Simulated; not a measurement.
# Ag8, r2SCAN: a self-consistent calculation at fixed positions

Program: an electronic-structure code (development build), plane waves with its own PAW datasets. The cell is disordered. It was generated, and needn't be a real material.

## Input

Lengths are in Å, energies in eV and positions fractional. Keys for the starting density, mixing and convergence are left out.

```yaml
crystal:
  lattice:
    - [5.894226, 0.791761, 0.396764]
    - [0.488879, 5.003597, -0.321625]
    - [-0.043624, 0.251813, 5.149189]
  atoms:
    - { symbol: Ag, position: [0.137574, 0.464042, 0.554708] }
    - { symbol: Ag, position: [0.930061, 0.813067, 0.981659] }
    - { symbol: Ag, position: [0.72003, 0.572164, 0.35757] }
    - { symbol: Ag, position: [0.861441, 0.065874, 0.529519] }
    - { symbol: Ag, position: [0.290791, 0.864971, 0.311727] }
    - { symbol: Ag, position: [0.539393, 0.205695, 0.051723] }
    - { symbol: Ag, position: [0.530741, 0.697922, 0.847102] }
    - { symbol: Ag, position: [0.074012, 0.276804, 0.03361] }
kpoints:
  mp_grid: { grid: [3, 4, 4], shift: [0.0, 0.0, 0.0] }
magnetization:
  spin_polarized: false
scf:
  occupations: { method: fermi_dirac }
  lower_state_search: "off"
hamiltonian:
  pseudopotentials: { kind: paw }
  xc: r2scan
basis:
  ecutwfc: 500
```

## Result

- Free energy: -60829.6123 eV per cell, -7603.7015 eV per atom (its zero depends on the PAW datasets)
- Energy extrapolated to zero smearing: -60829.5796 eV per cell
- Valence electrons: 152
- k-points at the start of the run: 26
- Spin: not polarised

Electrons near each atom are the smooth valence density's integral over a sphere (radii in Å: Ag 1.40). The spheres may overlap, only waves up to 11 Å⁻¹ are summed, and the values aren't ionic charges.

| Atom | Electrons |
|---|---|
| Ag 1 | 18.08 |
| Ag 2 | 18.23 |
| Ag 3 | 18.22 |
| Ag 4 | 18.08 |
| Ag 5 | 18.17 |
| Ag 6 | 18.10 |
| Ag 7 | 18.09 |
| Ag 8 | 18.19 |

Long-wave Fourier components of the smooth valence density, as its integral over the cell times exp(-iG·r), in electrons:

| h k l | d, Å | Re | Im |
|---|---|---|---|
| 1 0 0 | 5.795 | 11.8 | 7.28 |
| 0 0 1 | 5.142 | 9.21 | -12.7 |
| 0 1 0 | 4.908 | -2.01 | 7.81 |
| 1 1 0 | 4.246 | -2.18 | -8.52 |
| 1 0 1 | 3.987 | -14.6 | 2.72 |
| 1 0 -1 | 3.719 | -7.28 | -1.40 |
| 0 1 -1 | 3.607 | 11.9 | -0.35 |
| 0 1 1 | 3.496 | 5.81 | -9.89 |
| 1 -1 0 | 3.388 | 7.59 | 12.1 |
| 1 1 1 | 3.314 | -23.0 | 4.42 |
| 1 1 -1 | 3.236 | 2.76 | 9.14 |
| 1 -1 1 | 2.914 | -15.7 | -3.84 |
| 2 0 0 | 2.898 | 11.3 | -9.39 |
| 2 1 0 | 2.785 | -15.3 | 24.0 |

This state isn't known to be the ground state.
